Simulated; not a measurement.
# C2Fe2O6, PBE: a self-consistent calculation at fixed positions

Program: an electronic-structure code (development build), plane waves with its own PAW datasets. The cell is a known structure type with other elements put in, at an estimated volume. It was generated, and needn't be a real material.

## Input

Lengths are in Å, energies in eV and positions fractional. Keys for the starting density, mixing and convergence are left out.

```yaml
crystal:
  lattice:
    - [2.324137, 4.025519, 0.0]
    - [-2.324137, 4.025519, 0.0]
    - [0.0, -2.683679, 4.85426]
  atoms:
    - { symbol: C, position: [0.25, 0.25, 0.75] }
    - { symbol: C, position: [0.75, 0.75, 0.25] }
    - { symbol: Fe, position: [0.0, 0.0, 0.0] }
    - { symbol: Fe, position: [0.5, 0.5, 0.5] }
    - { symbol: O, position: [0.5481, 0.9519, 0.75] }
    - { symbol: O, position: [0.25, 0.5481, 0.75] }
    - { symbol: O, position: [0.9519, 0.25, 0.75] }
    - { symbol: O, position: [0.4519, 0.0481, 0.25] }
    - { symbol: O, position: [0.75, 0.4519, 0.25] }
    - { symbol: O, position: [0.0481, 0.75, 0.25] }
kpoints:
  mp_grid: { grid: [5, 5, 4], shift: [0.5, 0.5, 0.0] }
magnetization:
  spin_polarized: false
scf:
  occupations: { method: fermi_dirac, width: 0.0342 }
  lower_state_search: "off"
hamiltonian:
  pseudopotentials: { kind: paw }
  xc: pbe
basis:
  ecutwfc: 420
```

## Result

- Free energy: -12861.6592 eV per cell, -1286.1659 eV per atom (its zero depends on the PAW datasets)
- Energy extrapolated to zero smearing: -12861.6592 eV per cell
- Valence electrons: 76
- k-points at the start of the run: 33
- Spin: not polarised

Electrons near each atom are the smooth valence density's integral over a sphere (radii in Å: C 1.06, Fe 1.40, O 0.95). The spheres may overlap, only waves up to 11 Å⁻¹ are summed, and the values aren't ionic charges.

| Atom | Electrons |
|---|---|
| C 1 | 4.93 |
| C 2 | 4.93 |
| Fe 3 | 15.96 |
| Fe 4 | 15.96 |
| O 5 | 5.82 |
| O 6 | 5.82 |
| O 7 | 5.82 |
| O 8 | 5.82 |
| O 9 | 5.82 |
| O 10 | 5.82 |

Long-wave Fourier components of the smooth valence density, as its integral over the cell times exp(-iG·r), in electrons:

| h k l | d, Å | Re | Im |
|---|---|---|---|
| 1 0 -1 | 3.523 | 16.0 | 0.00 |
| 0 1 -1 | 3.523 | 16.0 | 0.00 |
| 1 1 0 | 3.523 | 16.0 | 0.00 |
| 1 0 1 | 2.700 | 28.2 | 0.00 |
| 0 1 1 | 2.700 | 28.2 | 0.00 |
| 1 1 -2 | 2.700 | 28.2 | 0.00 |
| 0 0 2 | 2.427 | -5.42 | 0.00 |
| 1 -1 0 | 2.324 | 11.9 | 0.00 |
| 2 1 -1 | 2.324 | 11.9 | 0.00 |
| 1 2 -1 | 2.324 | 11.9 | 0.00 |
| 1 -1 1 | 2.096 | -15.7 | 0.00 |
| 1 -1 -1 | 2.096 | 15.7 | 0.00 |
| 2 1 0 | 2.096 | 15.7 | 0.00 |
| 2 1 -2 | 2.096 | -15.7 | 0.00 |

This state isn't known to be the ground state.
